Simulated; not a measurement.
# AlRu, PBEsol: a self-consistent calculation at fixed positions

Program: an electronic-structure code (development build), plane waves with its own PAW datasets. The cell is a known structure type with other elements put in, then strained and with its atoms displaced. It was generated, and needn't be a real material.

## Input

Lengths are in Å, energies in eV and positions fractional. Keys for the starting density, mixing and convergence are left out.

```yaml
crystal:
  lattice:
    - [3.013835, 0.00029, -0.000687]
    - [0.00029, 3.014762, -0.000367]
    - [-0.000687, -0.000367, 3.013789]
  atoms:
    - { symbol: Al, position: [0.968178, 0.992124, 0.021655] }
    - { symbol: Ru, position: [0.468783, 0.51213, 0.470403] }
kpoints:
  mp_grid: { grid: [6, 6, 6], shift: [0.0, 0.0, 0.0] }
magnetization:
  spin_polarized: false
scf:
  occupations: { method: cold, width: 0.0165 }
  lower_state_search: "off"
hamiltonian:
  pseudopotentials: { kind: paw }
  xc: pbesol
basis:
  ecutwfc: 420
```

## Result

- Free energy: -6342.1838 eV per cell, -3171.0919 eV per atom (its zero depends on the PAW datasets)
- Energy extrapolated to zero smearing: -6342.1837 eV per cell
- Valence electrons: 19
- k-points at the start of the run: 112
- Spin: not polarised

Electrons near each atom are the smooth valence density's integral over a sphere (radii in Å: Al 1.40, Ru 1.40). The spheres may overlap, only waves up to 11 Å⁻¹ are summed, and the values aren't ionic charges.

| Atom | Electrons |
|---|---|
| Al 1 | 2.62 |
| Ru 2 | 15.36 |

Long-wave Fourier components of the smooth valence density, as its integral over the cell times exp(-iG·r), in electrons:

| h k l | d, Å | Re | Im |
|---|---|---|---|
| 0 1 0 | 3.015 | -9.16 | 0.79 |
| 1 0 0 | 3.014 | -9.01 | -1.79 |
| 0 0 1 | 3.014 | -9.02 | -1.92 |
| 0 1 -1 | 2.132 | 6.05 | -1.65 |
| 1 1 0 | 2.132 | 6.22 | 0.74 |
| 1 0 -1 | 2.132 | 6.27 | 0.05 |
| 1 -1 0 | 2.131 | 6.03 | 1.69 |
| 0 1 1 | 2.131 | 6.23 | 0.70 |
| 1 0 1 | 2.131 | 5.81 | 2.35 |
| 1 1 -1 | 1.741 | -4.58 | 0.23 |
| 1 -1 -1 | 1.740 | -4.57 | -0.43 |
| 1 -1 1 | 1.740 | -4.14 | -1.96 |
| 1 1 1 | 1.740 | -4.39 | -1.35 |
| 0 2 0 | 1.507 | 2.95 | -0.48 |

This state isn't known to be the ground state.
